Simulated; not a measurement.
# Pb2Bi2Cl2O4, r2SCAN: a self-consistent calculation at fixed positions

Program: an electronic-structure code (development build), plane waves with its own PAW datasets. The cell is strained, with displaced atoms. It was generated, and needn't be a real material.

## Input

Lengths are in Å, energies in eV and positions fractional. Keys for the starting density, mixing and convergence are left out.

```yaml
crystal:
  lattice:
    - [-5.649209, -0.107203, 0.07968]
    - [-0.106213, -5.80646, 0.166058]
    - [2.736634, -0.131445, 6.067132]
  atoms:
    - { symbol: Pb, position: [0.415048, 0.722932, 0.785903] }
    - { symbol: Pb, position: [0.609822, 0.247763, 0.214166] }
    - { symbol: Bi, position: [0.083927, 0.800536, 0.166084] }
    - { symbol: Bi, position: [0.915802, 0.226861, 0.843302] }
    - { symbol: Cl, position: [0.742162, 0.774513, 0.524028] }
    - { symbol: Cl, position: [0.233053, 0.231605, 0.491022] }
    - { symbol: O, position: [0.783639, 0.968433, 0.004384] }
    - { symbol: O, position: [0.220584, 0.520217, 0.965223] }
    - { symbol: O, position: [0.250279, 0.014759, 0.985426] }
    - { symbol: O, position: [0.803624, 0.499151, 0.051879] }
kpoints:
  mp_grid: { grid: [4, 3, 3], shift: [0.0, 0.0, 0.0] }
magnetization:
  spin_polarized: false
scf:
  occupations: { method: fermi_dirac, width: 0.0598 }
  lower_state_search: "off"
hamiltonian:
  pseudopotentials: { kind: paw }
  xc: r2scan
basis:
  ecutwfc: 500
```

## Result

- Free energy: -53106.4624 eV per cell, -5310.6462 eV per atom (its zero depends on the PAW datasets)
- Energy extrapolated to zero smearing: -53106.4624 eV per cell
- Valence electrons: 96
- k-points at the start of the run: 19
- Spin: not polarised

Electrons near each atom are the smooth valence density's integral over a sphere (radii in Å: Pb 1.40, Bi 1.40, Cl 1.28, O 0.95). The spheres may overlap, only waves up to 11 Å⁻¹ are summed, and the values aren't ionic charges.

| Atom | Electrons |
|---|---|
| Pb 1 | 11.86 |
| Pb 2 | 11.81 |
| Bi 3 | 13.15 |
| Bi 4 | 12.79 |
| Cl 5 | 6.21 |
| Cl 6 | 6.19 |
| O 7 | 5.91 |
| O 8 | 5.62 |
| O 9 | 5.74 |
| O 10 | 5.63 |

Long-wave Fourier components of the smooth valence density, as its integral over the cell times exp(-iG·r), in electrons:

| h k l | d, Å | Re | Im |
|---|---|---|---|
| 0 0 1 | 6.098 | 28.3 | -0.04 |
| 0 1 0 | 5.796 | 5.12 | 0.69 |
| 1 0 0 | 5.176 | 6.50 | 0.99 |
| 1 0 -1 | 5.071 | 5.49 | 1.85 |
| 0 1 1 | 4.328 | -2.14 | -1.83 |
| 0 1 -1 | 4.084 | 3.82 | 2.70 |
| 1 1 0 | 3.976 | 13.6 | -1.28 |
| 1 1 -1 | 3.832 | -7.09 | 1.15 |
| 1 -1 -1 | 3.801 | 18.0 | -2.51 |
| 1 -1 0 | 3.755 | -6.56 | 1.63 |
| 1 0 1 | 3.342 | 11.9 | -1.28 |
| 1 0 -2 | 3.257 | 4.79 | -0.88 |
| 0 0 2 | 3.049 | 2.98 | -0.48 |
| 1 1 1 | 2.986 | 31.4 | -0.74 |

This state isn't known to be the ground state.
